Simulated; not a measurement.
# FeCl5, a composed functional: a self-consistent calculation at fixed positions

Program: an electronic-structure code (development build), plane waves with its own PAW datasets. The system is an isolated atom, molecule or cluster in a periodic box.

## Input

Lengths are in Å, energies in eV and positions fractional. Keys for the starting density, mixing and convergence are left out.

```yaml
crystal:
  lattice:
    - [15.580338, 0.0, 0.0]
    - [0.0, 15.580338, 0.0]
    - [0.0, 0.0, 15.580338]
  atoms:
    - { symbol: Fe, position: [0.5, 0.5, 0.5], spin: 4 }
    - { symbol: Cl, position: [0.616859524, 0.567455486, 0.591755891] }
    - { symbol: Cl, position: [0.616836154, 0.432544514, 0.408244109] }
    - { symbol: Cl, position: [0.383140476, 0.432544514, 0.408244109] }
    - { symbol: Cl, position: [0.500011685, 0.36506879, 0.591755891] }
    - { symbol: Cl, position: [0.499988315, 0.63493121, 0.408244109] }
kpoints:
  mp_grid: { grid: [1, 1, 1], shift: [0.0, 0.0, 0.0] }
magnetization:
  spin_polarized: true
scf:
  occupations: { method: fermi_dirac, width: 0.0177 }
hamiltonian:
  pseudopotentials: { kind: paw }
  xc: { exchange: rpw86, correlation: vwn5 }
total_charge: -1
basis:
  ecutwfc: 420
```

## Result

- Free energy: -10108.8570 eV per cell, -1684.8095 eV per atom (its zero depends on the PAW datasets)
- Energy extrapolated to zero smearing: -10108.8522 eV per cell
- Valence electrons: 52
- k-points at the start of the run: 1
- Spin: collinear
- Total spin moment of the cell: about 4.1 μB

Electrons near each atom are the smooth valence density's integral over a sphere (radii in Å: Fe 1.40, Cl 1.28). The spheres may overlap, only waves up to 11 Å⁻¹ are summed, and the values aren't ionic charges. The spin moments are the program's own, from other spheres that don't overlap.

| Atom | Electrons | Spin moment, μB |
|---|---|---|
| Fe 1 | 14.75 | 3.33 |
| Cl 2 | 6.06 | 0.04 |
| Cl 3 | 6.06 | 0.36 |
| Cl 4 | 6.06 | 0.04 |
| Cl 5 | 6.06 | 0.04 |
| Cl 6 | 6.06 | 0.04 |

Long-wave Fourier components of the smooth valence density, as its integral over the cell times exp(-iG·r), in electrons:

| h k l | d, Å | Re | Im |
|---|---|---|---|
| 0 0 1 | 15.580 | -45.0 | -3.86 |
| 0 1 0 | 15.580 | -44.0 | -2.91 |
| 1 0 0 | 15.580 | -45.2 | 4.73 |
| 0 1 1 | 11.017 | 39.4 | 5.79 |
| 0 1 -1 | 11.017 | 37.4 | -1.05 |
| 1 0 1 | 11.017 | 36.9 | -1.08 |
| 1 0 -1 | 11.017 | 41.9 | -6.63 |
| 1 1 0 | 11.017 | 36.2 | -2.10 |
| 1 -1 0 | 11.017 | 40.0 | -6.29 |
| 1 1 1 | 8.995 | -31.9 | -1.77 |
| 1 1 -1 | 8.995 | -32.2 | 5.19 |
| 1 -1 1 | 8.995 | -30.8 | 3.67 |
| 1 -1 -1 | 8.995 | -39.5 | 6.56 |
| 0 0 2 | 7.790 | 27.8 | 5.96 |

This state isn't known to be the ground state.
